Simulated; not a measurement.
# TlMo, PBE: a self-consistent calculation at fixed positions

Program: an electronic-structure code (development build), plane waves with its own PAW datasets. The cell is a known structure type with other elements put in, then strained and with its atoms displaced. It was generated, and needn't be a real material.

## Input

Lengths are in Å, energies in eV and positions fractional. Keys for the starting density, mixing and convergence are left out.

```yaml
crystal:
  lattice:
    - [3.458267, -0.08609, 0.041032]
    - [-0.08609, 3.510964, 0.117645]
    - [0.041032, 0.117645, 3.468784]
  atoms:
    - { symbol: Tl, position: [0.434392, 0.488221, 0.44986] }
    - { symbol: Mo, position: [0.983984, 0.97859, 0.000107] }
kpoints:
  mp_grid: { grid: [5, 5, 5], shift: [0.0, 0.0, 0.0] }
magnetization:
  spin_polarized: false
scf:
  occupations: { method: fermi_dirac }
  lower_state_search: "off"
hamiltonian:
  pseudopotentials: { kind: paw }
  xc: pbe
basis:
  ecutwfc: 420
```

## Result

- Free energy: -16397.8986 eV per cell, -8198.9493 eV per atom (its zero depends on the PAW datasets)
- Energy extrapolated to zero smearing: -16397.8532 eV per cell
- Valence electrons: 27
- k-points at the start of the run: 63
- Spin: not polarised

Electrons near each atom are the smooth valence density's integral over a sphere (radii in Å: Tl 1.40, Mo 1.40). The spheres may overlap, only waves up to 11 Å⁻¹ are summed, and the values aren't ionic charges.

| Atom | Electrons |
|---|---|
| Tl 1 | 11.48 |
| Mo 2 | 12.35 |

Long-wave Fourier components of the smooth valence density, as its integral over the cell times exp(-iG·r), in electrons:

| h k l | d, Å | Re | Im |
|---|---|---|---|
| 0 1 0 | 3.502 | 0.79 | 0.60 |
| 0 0 1 | 3.462 | 1.23 | -2.48 |
| 1 0 0 | 3.454 | 1.46 | -2.31 |
| 0 1 1 | 2.550 | 11.5 | 2.98 |
| 1 -1 0 | 2.524 | 11.5 | 1.62 |
| 1 0 1 | 2.478 | 10.1 | 4.19 |
| 1 0 -1 | 2.414 | 11.0 | 1.10 |
| 1 1 0 | 2.399 | 10.2 | 3.75 |
| 0 1 -1 | 2.382 | 10.6 | -0.44 |
| 1 -1 -1 | 2.069 | 0.61 | -0.25 |
| 1 1 1 | 2.035 | 1.66 | -1.76 |
| 1 -1 1 | 2.011 | 1.37 | -2.47 |
| 1 1 -1 | 1.915 | 0.49 | 0.35 |
| 0 2 0 | 1.751 | 6.10 | 1.33 |

This state isn't known to be the ground state.
